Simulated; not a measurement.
# Si4Y2, PBE: a self-consistent calculation at fixed positions

Program: an electronic-structure code (development build), plane waves with its own PAW datasets. The cell is a known structure type with other elements put in, at an estimated volume. It was generated, and needn't be a real material.

## Input

Lengths are in Å, energies in eV and positions fractional. Keys for the starting density, mixing and convergence are left out.

```yaml
crystal:
  lattice:
    - [0.0, 3.843418, 3.843418]
    - [3.843418, 0.0, 3.843418]
    - [3.843418, 3.843418, 0.0]
  atoms:
    - { symbol: Si, position: [0.625, 0.625, 0.625] }
    - { symbol: Si, position: [0.125, 0.625, 0.625] }
    - { symbol: Si, position: [0.625, 0.625, 0.125] }
    - { symbol: Si, position: [0.625, 0.125, 0.625] }
    - { symbol: "Y", position: [0.0, 0.0, 0.0] }
    - { symbol: "Y", position: [0.25, 0.25, 0.25] }
kpoints:
  mp_grid: { grid: [4, 4, 4], shift: [0.0, 0.0, 0.0] }
magnetization:
  spin_polarized: false
scf:
  occupations: { method: fermi_dirac, width: 0.0187 }
  lower_state_search: "off"
hamiltonian:
  pseudopotentials: { kind: paw }
  xc: pbe
basis:
  ecutwfc: 420
```

## Result

- Free energy: -10242.2906 eV per cell, -1707.0484 eV per atom (its zero depends on the PAW datasets)
- Energy extrapolated to zero smearing: -10242.2828 eV per cell
- Valence electrons: 38
- k-points at the start of the run: 8
- Spin: not polarised

Electrons near each atom are the smooth valence density's integral over a sphere (radii in Å: Si 1.40, Y 1.40). The spheres may overlap, only waves up to 11 Å⁻¹ are summed, and the values aren't ionic charges.

| Atom | Electrons |
|---|---|
| Si 1 | 3.30 |
| Si 2 | 3.30 |
| Si 3 | 3.30 |
| Si 4 | 3.30 |
| Y 5 | 8.95 |
| Y 6 | 8.95 |

Long-wave Fourier components of the smooth valence density, as its integral over the cell times exp(-iG·r), in electrons:

| h k l | d, Å | Re | Im |
|---|---|---|---|
| 1 1 1 | 4.438 | 4.30 | 4.30 |
| 0 0 1 | 4.438 | 4.30 | -4.30 |
| 0 1 0 | 4.438 | 4.30 | -4.30 |
| 1 0 0 | 4.438 | 4.30 | -4.30 |
| 0 1 -1 | 2.718 | 9.14 | 0.00 |
| 1 0 -1 | 2.718 | 9.14 | 0.00 |
| 1 1 2 | 2.718 | 9.14 | 0.00 |
| 1 2 1 | 2.718 | 9.14 | 0.00 |
| 1 -1 0 | 2.718 | 9.14 | 0.00 |
| 2 1 1 | 2.718 | 9.14 | 0.00 |
| 0 2 1 | 2.318 | 4.16 | 4.16 |
| 1 2 2 | 2.318 | 4.16 | -4.16 |
| 2 0 1 | 2.318 | 4.16 | 4.16 |
| 2 1 2 | 2.318 | 4.16 | -4.16 |

This state isn't known to be the ground state.
